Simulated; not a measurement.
# IrB3La, r2SCAN: a self-consistent calculation at fixed positions

Program: an electronic-structure code (development build), plane waves with its own PAW datasets. The cell is a known structure type with other elements put in, at an estimated volume. It was generated, and needn't be a real material.

## Input

Lengths are in Å, energies in eV and positions fractional. Keys for the starting density, mixing and convergence are left out.

```yaml
crystal:
  lattice:
    - [0.0, 3.783559, 0.0]
    - [3.783559, 0.0, 0.0]
    - [1.89178, 1.89178, -4.34641]
  atoms:
    - { symbol: Ir, position: [0.0, 0.0, 0.0] }
    - { symbol: B, position: [0.7599, 0.7599, 0.4802] }
    - { symbol: B, position: [0.6088, 0.1088, 0.7824] }
    - { symbol: B, position: [0.1088, 0.6088, 0.7824] }
    - { symbol: La, position: [0.3455, 0.3455, 0.309] }
kpoints:
  mp_grid: { grid: [5, 5, 4], shift: [0.5, 0.5, 0.5] }
magnetization:
  spin_polarized: false
scf:
  occupations: { method: fermi_dirac, width: 0.072 }
  lower_state_search: "off"
hamiltonian:
  pseudopotentials: { kind: paw }
  xc: r2scan
basis:
  ecutwfc: 500
```

## Result

- Free energy: -18682.4605 eV per cell, -3736.4921 eV per atom (its zero depends on the PAW datasets)
- Energy extrapolated to zero smearing: -18682.4316 eV per cell
- Valence electrons: 37
- k-points at the start of the run: 30
- Spin: not polarised

Electrons near each atom are the smooth valence density's integral over a sphere (radii in Å: Ir 1.40, B 1.15, La 1.40). The spheres may overlap, only waves up to 11 Å⁻¹ are summed, and the values aren't ionic charges.

| Atom | Electrons |
|---|---|
| Ir 1 | 16.74 |
| B 2 | 2.75 |
| B 3 | 2.85 |
| B 4 | 2.85 |
| La 5 | 8.51 |

Long-wave Fourier components of the smooth valence density, as its integral over the cell times exp(-iG·r), in electrons:

| h k l | d, Å | Re | Im |
|---|---|---|---|
| 0 0 1 | 4.346 | 9.38 | -2.45 |
| 0 1 0 | 3.469 | 8.60 | -2.55 |
| 0 1 1 | 3.469 | 8.61 | 2.55 |
| 1 0 0 | 3.469 | 8.60 | -2.55 |
| 1 0 1 | 3.469 | 8.61 | 2.55 |
| 1 1 1 | 2.675 | 10.9 | 0.00 |
| 1 -1 0 | 2.675 | 10.8 | 0.00 |
| 0 1 2 | 2.300 | 9.17 | 1.30 |
| 0 1 -1 | 2.300 | 9.17 | -1.30 |
| 1 0 2 | 2.300 | 9.17 | 1.30 |
| 1 0 -1 | 2.300 | 9.17 | -1.30 |
| 1 1 0 | 2.278 | 5.25 | 3.57 |
| 1 -1 1 | 2.278 | 5.25 | -3.57 |
| 1 -1 -1 | 2.278 | 5.25 | 3.57 |

This state isn't known to be the ground state.
